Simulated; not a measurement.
# F6MoNa, PBE +U: a self-consistent calculation at fixed positions

Program: an electronic-structure code (development build), plane waves with its own PAW datasets. The cell is strained, with displaced atoms. It was generated, and needn't be a real material.

## Input

Lengths are in Å, energies in eV and positions fractional. Keys for the starting density, mixing and convergence are left out.

```yaml
crystal:
  lattice:
    - [-0.017373, 4.10204, 4.072336]
    - [4.153685, -0.051767, 4.10673]
    - [4.158131, 4.140879, -0.056213]
  atoms:
    - { symbol: F, position: [0.801124, 0.195981, 0.223302] }
    - { symbol: F, position: [0.206476, 0.782242, 0.197042] }
    - { symbol: F, position: [0.195868, 0.789514, 0.786697] }
    - { symbol: F, position: [0.809773, 0.182667, 0.767652] }
    - { symbol: F, position: [0.188826, 0.235768, 0.773624] }
    - { symbol: F, position: [0.786165, 0.771079, 0.212328] }
    - { symbol: Mo, position: [0.992258, 0.011223, 0.984776] }
    - { symbol: Na, position: [0.508422, 0.484405, 0.502507] }
kpoints:
  mp_grid: { grid: [4, 4, 4], shift: [0.0, 0.0, 0.0] }
magnetization:
  spin_polarized: false
scf:
  occupations: { method: gaussian, width: 0.0569 }
  lower_state_search: "off"
hamiltonian:
  pseudopotentials: { kind: paw }
  xc: pbe
  hubbard:
    projectors: all-electron-ortho-atomic
    sites: [{ species: Mo, l: d, u: 1.61, j: 0.47 }]
basis:
  ecutwfc: 420
```

## Result

- Free energy: -11292.8836 eV per cell, -1411.6104 eV per atom (its zero depends on the PAW datasets)
- Energy extrapolated to zero smearing: -11292.8706 eV per cell
- Valence electrons: 65
- k-points at the start of the run: 36
- Spin: not polarised

Electrons near each atom are the smooth valence density's integral over a sphere (radii in Å: F 0.96, Mo 1.40, Na 1.40). The spheres may overlap, only waves up to 11 Å⁻¹ are summed, and the values aren't ionic charges.

| Atom | Electrons |
|---|---|
| F 1 | 6.82 |
| F 2 | 6.82 |
| F 3 | 6.85 |
| F 4 | 6.92 |
| F 5 | 6.86 |
| F 6 | 6.79 |
| Mo 7 | 15.90 |
| Na 8 | 8.24 |

Eigenvalues of the Hubbard occupation matrices (for one spin):

- Mo 7 4d: 0.30 0.34 0.34 0.35 0.56

Long-wave Fourier components of the smooth valence density, as the integral over the cell of the density times exp(-iG·r), in electrons:

| h k l | d, Å | Re | Im |
|---|---|---|---|
| 0 0 1 | 4.822 | 10.5 | 1.34 |
| 0 1 0 | 4.815 | 11.8 | -0.78 |
| 1 0 0 | 4.762 | 14.8 | 1.02 |
| 1 1 1 | 4.735 | 10.5 | 1.37 |
| 0 1 1 | 4.165 | 30.4 | 3.70 |
| 1 0 1 | 4.147 | 30.9 | 1.46 |
| 1 1 0 | 4.117 | 30.2 | 0.90 |
| 0 1 -1 | 2.954 | 4.99 | 1.05 |
| 1 -1 0 | 2.943 | 7.01 | 2.66 |
| 1 0 -1 | 2.936 | 5.63 | -3.04 |
| 1 1 2 | 2.934 | 5.16 | 0.29 |
| 1 2 1 | 2.920 | 4.34 | 2.36 |
| 2 1 1 | 2.890 | 6.12 | -1.68 |
| 1 -1 1 | 2.516 | -3.37 | 2.49 |

This state isn't known to be the ground state.
